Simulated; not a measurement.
# Cl8Ni2Cs4, a composed functional: a self-consistent calculation at fixed positions

Program: an electronic-structure code (development build), plane waves with its own PAW datasets. The cell is a known structure type with other elements put in, then strained and with its atoms displaced. It was generated, and needn't be a real material.

## Input

Lengths are in Å, energies in eV and positions fractional. Keys for the starting density, mixing and convergence are left out.

```yaml
crystal:
  lattice:
    - [-0.056934, 7.310639, -0.094519]
    - [7.861023, -3.716763, 0.032147]
    - [0.013984, 0.094387, -7.295048]
  atoms:
    - { symbol: Cl, position: [0.179019, 0.315057, 0.988884] }
    - { symbol: Cl, position: [0.361007, 0.721547, 0.522107] }
    - { symbol: Cl, position: [0.845022, 0.688425, 0.999839] }
    - { symbol: Cl, position: [0.633213, 0.282511, 0.514326] }
    - { symbol: Cl, position: [0.23476, 0.998495, 0.763671] }
    - { symbol: Cl, position: [0.276759, 0.00897, 0.257379] }
    - { symbol: Cl, position: [0.794237, 0.006553, 0.239332] }
    - { symbol: Cl, position: [0.719029, 0.00659, 0.732339] }
    - { symbol: Ni, position: [0.002654, 0.003158, 0.995339] }
    - { symbol: Ni, position: [0.50736, 0.992362, 0.491734] }
    - { symbol: Cs, position: [0.375092, 0.743524, 0.001354] }
    - { symbol: Cs, position: [0.159044, 0.299912, 0.504816] }
    - { symbol: Cs, position: [0.602272, 0.264967, 0.974192] }
    - { symbol: Cs, position: [0.847353, 0.716798, 0.508639] }
kpoints:
  mp_grid: { grid: [3, 3, 3], shift: [0.0, 0.5, 0.5] }
magnetization:
  spin_polarized: false
scf:
  occupations: { method: fermi_dirac }
  lower_state_search: "off"
hamiltonian:
  pseudopotentials: { kind: paw }
  xc: { exchange: { pbe: 0.19, rpbe: 0.81 }, correlation: pbe }
basis:
  ecutwfc: 420
```

## Result

- Free energy: -43080.0758 eV per cell, -3077.1483 eV per atom (its zero depends on the PAW datasets)
- Energy extrapolated to zero smearing: -43080.0027 eV per cell
- Valence electrons: 128
- k-points at the start of the run: 14
- Spin: not polarised

Electrons near each atom are the smooth valence density's integral over a sphere (radii in Å: Cl 1.28, Ni 1.38, Cs 1.40). The spheres may overlap, only waves up to 11 Å⁻¹ are summed, and the values aren't ionic charges.

| Atom | Electrons |
|---|---|
| Cl 1 | 6.21 |
| Cl 2 | 6.31 |
| Cl 3 | 6.20 |
| Cl 4 | 6.25 |
| Cl 5 | 6.25 |
| Cl 6 | 6.22 |
| Cl 7 | 6.24 |
| Cl 8 | 6.24 |
| Ni 9 | 17.21 |
| Ni 10 | 17.52 |
| Cs 11 | 6.73 |
| Cs 12 | 6.71 |
| Cs 13 | 6.74 |
| Cs 14 | 6.71 |

Long-wave Fourier components of the smooth valence density, as its integral over the cell times exp(-iG·r), in electrons:

| h k l | d, Å | Re | Im |
|---|---|---|---|
| 0 1 0 | 7.832 | 47.5 | -0.06 |
| 0 0 1 | 7.293 | 0.09 | 3.17 |
| 1 -1 0 | 6.663 | 0.59 | 0.05 |
| 1 0 0 | 6.583 | -4.60 | -1.24 |
| 0 1 1 | 5.348 | 0.67 | -2.07 |
| 0 1 -1 | 5.326 | -0.63 | -0.03 |
| 1 -1 1 | 4.974 | 31.6 | -3.84 |
| 1 0 1 | 4.949 | 29.5 | -3.21 |
| 1 -1 -1 | 4.867 | 30.4 | -2.12 |
| 1 0 -1 | 4.827 | 29.8 | -1.37 |
| 1 -2 0 | 4.280 | -1.55 | 3.44 |
| 1 1 0 | 4.217 | -3.42 | 1.14 |
| 0 2 0 | 3.916 | 16.0 | 1.36 |
| 1 -2 1 | 3.711 | 27.6 | 0.13 |

This state isn't known to be the ground state.
